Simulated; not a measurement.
# Nb2Cu4Se8K2, PBE: a self-consistent calculation at fixed positions

Program: an electronic-structure code (development build), plane waves with its own PAW datasets. The cell is strained, with displaced atoms. It was generated, and needn't be a real material.

## Input

Lengths are in Å, energies in eV and positions fractional. Keys for the starting density, mixing and convergence are left out.

```yaml
crystal:
  lattice:
    - [-7.661312, 0.003364, -0.011982]
    - [0.008876, 0.000441, 5.692142]
    - [0.000303, 9.43378, 2.846802]
  atoms:
    - { symbol: Nb, position: [0.744735, 0.407124, 0.219853] }
    - { symbol: Nb, position: [0.259404, 0.578993, 0.805505] }
    - { symbol: Cu, position: [0.985064, 0.456158, 0.984013] }
    - { symbol: Cu, position: [0.479135, 0.436226, 0.047614] }
    - { symbol: Se, position: [0.748884, 0.73975, 0.022352] }
    - { symbol: Se, position: [0.265449, 0.761019, 0.974488] }
    - { symbol: K, position: [0.737969, 0.949887, 0.624494] }
    - { symbol: K, position: [0.27884, 0.506139, 0.371811] }
    - { symbol: Se, position: [0.733042, 0.537284, 0.436951] }
    - { symbol: Se, position: [0.258982, 0.941813, 0.588987] }
    - { symbol: Cu, position: [0.73199, 0.912567, 0.208921] }
    - { symbol: Cu, position: [0.222873, 0.069322, 0.780728] }
    - { symbol: Se, position: [0.994452, 0.174137, 0.200667] }
    - { symbol: Se, position: [0.996999, 0.409493, 0.787355] }
    - { symbol: Se, position: [0.479607, 0.080176, 0.253167] }
    - { symbol: Se, position: [0.536712, 0.356188, 0.771161] }
kpoints:
  mp_grid: { grid: [3, 4, 2], shift: [0.5, 0.5, 0.0] }
magnetization:
  spin_polarized: false
scf:
  occupations: { method: fermi_dirac }
  lower_state_search: "off"
hamiltonian:
  pseudopotentials: { kind: paw }
  xc: pbe
basis:
  ecutwfc: 420
```

## Result

- Free energy: -82441.5408 eV per cell, -5152.5963 eV per atom (its zero depends on the PAW datasets)
- Energy extrapolated to zero smearing: -82441.5392 eV per cell
- Valence electrons: 248
- k-points at the start of the run: 12
- Spin: not polarised

Electrons near each atom are the smooth valence density's integral over a sphere (radii in Å: Nb 1.40, Cu 1.40, Se 1.40, K 1.40). The spheres may overlap, only waves up to 11 Å⁻¹ are summed, and the values aren't ionic charges.

| Atom | Electrons |
|---|---|
| Nb 1 | 11.61 |
| Nb 2 | 11.84 |
| Cu 3 | 19.13 |
| Cu 4 | 18.52 |
| Se 5 | 15.29 |
| Se 6 | 15.50 |
| K 7 | 7.80 |
| K 8 | 7.80 |
| Se 9 | 15.04 |
| Se 10 | 15.15 |
| Cu 11 | 18.79 |
| Cu 12 | 18.80 |
| Se 13 | 15.22 |
| Se 14 | 15.60 |
| Se 15 | 15.09 |
| Se 16 | 14.90 |

Long-wave Fourier components of the smooth valence density, as its integral over the cell times exp(-iG·r), in electrons:

| h k l | d, Å | Re | Im |
|---|---|---|---|
| 0 0 1 | 9.434 | 51.9 | -1.21 |
| 1 0 0 | 7.661 | -5.58 | 1.91 |
| 1 0 1 | 5.950 | 64.3 | 11.2 |
| 1 0 -1 | 5.944 | -47.1 | -14.1 |
| 0 1 1 | 5.450 | -29.6 | -9.94 |
| 0 1 0 | 5.449 | -22.5 | -9.66 |
| 0 0 2 | 4.717 | -24.7 | -5.17 |
| 1 -1 0 | 4.447 | -1.97 | -12.7 |
| 1 -1 -1 | 4.447 | -21.8 | 28.7 |
| 1 1 1 | 4.435 | 8.81 | 19.3 |
| 1 1 0 | 4.434 | -10.7 | -22.4 |
| 0 1 2 | 4.221 | -40.4 | 10.9 |
| 0 1 -1 | 4.220 | -29.8 | 13.0 |
| 1 0 2 | 4.018 | 22.7 | 8.45 |

This state isn't known to be the ground state.
